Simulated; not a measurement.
# W3Li3Pb3, a composed functional: a self-consistent calculation at fixed positions

Program: an electronic-structure code (development build), plane waves with its own PAW datasets. The cell is a known structure type with other elements put in, at an estimated volume. It was generated, and needn't be a real material.

## Input

Lengths are in Å, energies in eV and positions fractional. Keys for the starting density, mixing and convergence are left out.

```yaml
crystal:
  lattice:
    - [2.311168, 4.003057, 0.0]
    - [-2.311168, 4.003057, 0.0]
    - [0.0, 0.0, 10.297886]
  atoms:
    - { symbol: W, position: [0.0, 0.0, 0.3342] }
    - { symbol: W, position: [0.0, 0.0, 0.6658] }
    - { symbol: W, position: [0.0, 0.0, 0.0] }
    - { symbol: Li, position: [0.6667, 0.6666, 0.208] }
    - { symbol: Li, position: [0.6666, 0.6667, 0.792] }
    - { symbol: Li, position: [0.3333, 0.3334, 0.5] }
    - { symbol: Pb, position: [0.3333, 0.3334, 0.1533] }
    - { symbol: Pb, position: [0.3334, 0.3333, 0.8467] }
    - { symbol: Pb, position: [0.6667, 0.6666, 0.5] }
kpoints:
  mp_grid: { grid: [3, 3, 1], shift: [0, 0, 0] }
magnetization:
  spin_polarized: false
scf:
  occupations: { method: fermi_dirac, width: 0.0367 }
hamiltonian:
  pseudopotentials: { kind: paw }
  xc: { preset: r2scan0, exx: 0.325 }
basis:
  ecutwfc: 500
```

## Result

The hybrid ran on the mesh above. Its free energy and density were then corrected to a 5×5×2 mesh, by adding the change that an r2SCAN run showed between the two meshes.

- Free energy: -67532.6995 eV per cell, -7503.6333 eV per atom (its zero depends on the PAW datasets)
- Valence electrons: 93
- k-points at the start of the run: 5
- Spin: not polarised

Electrons near each atom are the smooth valence density's integral over a sphere (radii in Å: W 1.40, Li 1.40, Pb 1.40). The spheres may overlap, only waves up to 11 Å⁻¹ are summed, and the values aren't ionic charges.

| Atom | Electrons |
|---|---|
| W 1 | 11.90 |
| W 2 | 11.90 |
| W 3 | 11.92 |
| Li 4 | 2.88 |
| Li 5 | 2.88 |
| Li 6 | 2.85 |
| Pb 7 | 12.09 |
| Pb 8 | 12.09 |
| Pb 9 | 12.11 |

Long-wave Fourier components of the smooth valence density, as its integral over the cell times exp(-iG·r), in electrons:

| h k l | d, Å | Re | Im |
|---|---|---|---|
| 0 0 1 | 10.298 | 0.37 | 0.00 |
| 0 0 2 | 5.149 | 1.80 | 0.00 |
| 0 1 0 | 4.003 | 10.7 | -6.45 |
| 1 0 0 | 4.003 | 10.7 | -6.37 |
| 1 1 0 | 4.003 | 10.8 | 6.36 |
| 0 1 1 | 3.731 | -0.20 | -14.2 |
| 0 1 -1 | 3.731 | -0.21 | -14.2 |
| 1 0 1 | 3.731 | -0.23 | -14.1 |
| 1 0 -1 | 3.731 | -0.22 | -14.1 |
| 1 1 1 | 3.731 | -0.22 | 14.1 |
| 1 1 -1 | 3.731 | -0.22 | 14.1 |
| 0 0 3 | 3.433 | -4.98 | 0.00 |
| 0 1 2 | 3.160 | -0.30 | 6.96 |
| 0 1 -2 | 3.160 | -0.30 | 6.96 |

This state isn't known to be the ground state.
